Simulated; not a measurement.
# S4Tm2Na2, PBE: a self-consistent calculation at fixed positions

Program: an electronic-structure code (development build), plane waves with its own PAW datasets. The cell is a known structure type with other elements put in, at an estimated volume. It was generated, and needn't be a real material.

## Input

Lengths are in Å, energies in eV and positions fractional. Keys for the starting density, mixing and convergence are left out.

```yaml
crystal:
  lattice:
    - [1.73935281, 3.01264496, 0.0]
    - [-1.73935281, 3.01264496, 0.0]
    - [0.0, 0.0, 15.00617708]
  atoms:
    - { symbol: S, position: [0.3333, 0.3334, 0.142] }
    - { symbol: S, position: [0.6666, 0.6667, 0.642] }
    - { symbol: S, position: [0.3333, 0.3334, 0.358] }
    - { symbol: S, position: [0.6667, 0.6667, 0.858] }
    - { symbol: Tm, position: [0.0, 0.0, 0.25] }
    - { symbol: Tm, position: [0.0, 0.0, 0.75] }
    - { symbol: Na, position: [0.0, 0.0, 0.0] }
    - { symbol: Na, position: [0.0, 0.0, 0.5] }
kpoints:
  mp_grid: { grid: [6, 6, 2], shift: [0.0, 0.0, 0.5] }
magnetization:
  spin_polarized: true
scf:
  occupations: { method: fermi_dirac }
hamiltonian:
  pseudopotentials: { kind: paw }
  xc: pbe
basis:
  ecutwfc: 420
```

## Result

- Free energy: -32414.6635 eV per cell, -4051.8329 eV per atom (its zero depends on the PAW datasets)
- Energy extrapolated to zero smearing: -32414.4717 eV per cell
- Valence electrons: 88
- k-points at the start of the run: 21
- Spin: collinear
- Total spin moment of the cell: about 3.9 μB

Electrons near each atom are the smooth valence density's integral over a sphere (radii in Å: S 1.32, Tm 1.40, Na 1.40). The spheres may overlap, only waves up to 11 Å⁻¹ are summed, and the values aren't ionic charges. The spin moments are the program's own, from other spheres that don't overlap.

| Atom | Electrons | Spin moment, μB |
|---|---|---|
| S 1 | 5.51 | 0.08 |
| S 2 | 5.51 | 0.08 |
| S 3 | 5.51 | 0.08 |
| S 4 | 5.51 | 0.08 |
| Tm 5 | 21.10 | 1.71 |
| Tm 6 | 21.10 | 1.71 |
| Na 7 | 8.28 | 0.00 |
| Na 8 | 8.28 | 0.00 |

Long-wave Fourier components of the smooth valence density, as the integral over the cell of the density times exp(-iG·r), in electrons:

| h k l | d, Å | Re | Im |
|---|---|---|---|
| 0 0 2 | 7.503 | -30.3 | 0.00 |
| 0 0 4 | 3.752 | 35.9 | 0.00 |
| 0 1 0 | 3.013 | 39.4 | 0.00 |
| 1 0 0 | 3.013 | 39.4 | 0.00 |
| 1 1 0 | 3.013 | 39.4 | 0.00 |
| 0 1 1 | 2.954 | -7.18 | 0.00 |
| 0 1 -1 | 2.954 | 7.18 | 0.00 |
| 1 0 1 | 2.954 | -7.18 | 0.00 |
| 1 0 -1 | 2.954 | 7.18 | 0.00 |
| 1 1 1 | 2.954 | 7.18 | 0.00 |
| 1 1 -1 | 2.954 | -7.18 | 0.00 |
| 0 1 2 | 2.796 | -16.2 | 0.00 |
| 0 1 -2 | 2.796 | -16.2 | 0.00 |
| 1 0 2 | 2.796 | -16.2 | 0.00 |

A later search on this cell and these settings reached a state 1.7 meV per atom lower, so the state above isn't the ground state. An open f shell has many self-consistent states, and a run often ends in a higher one.
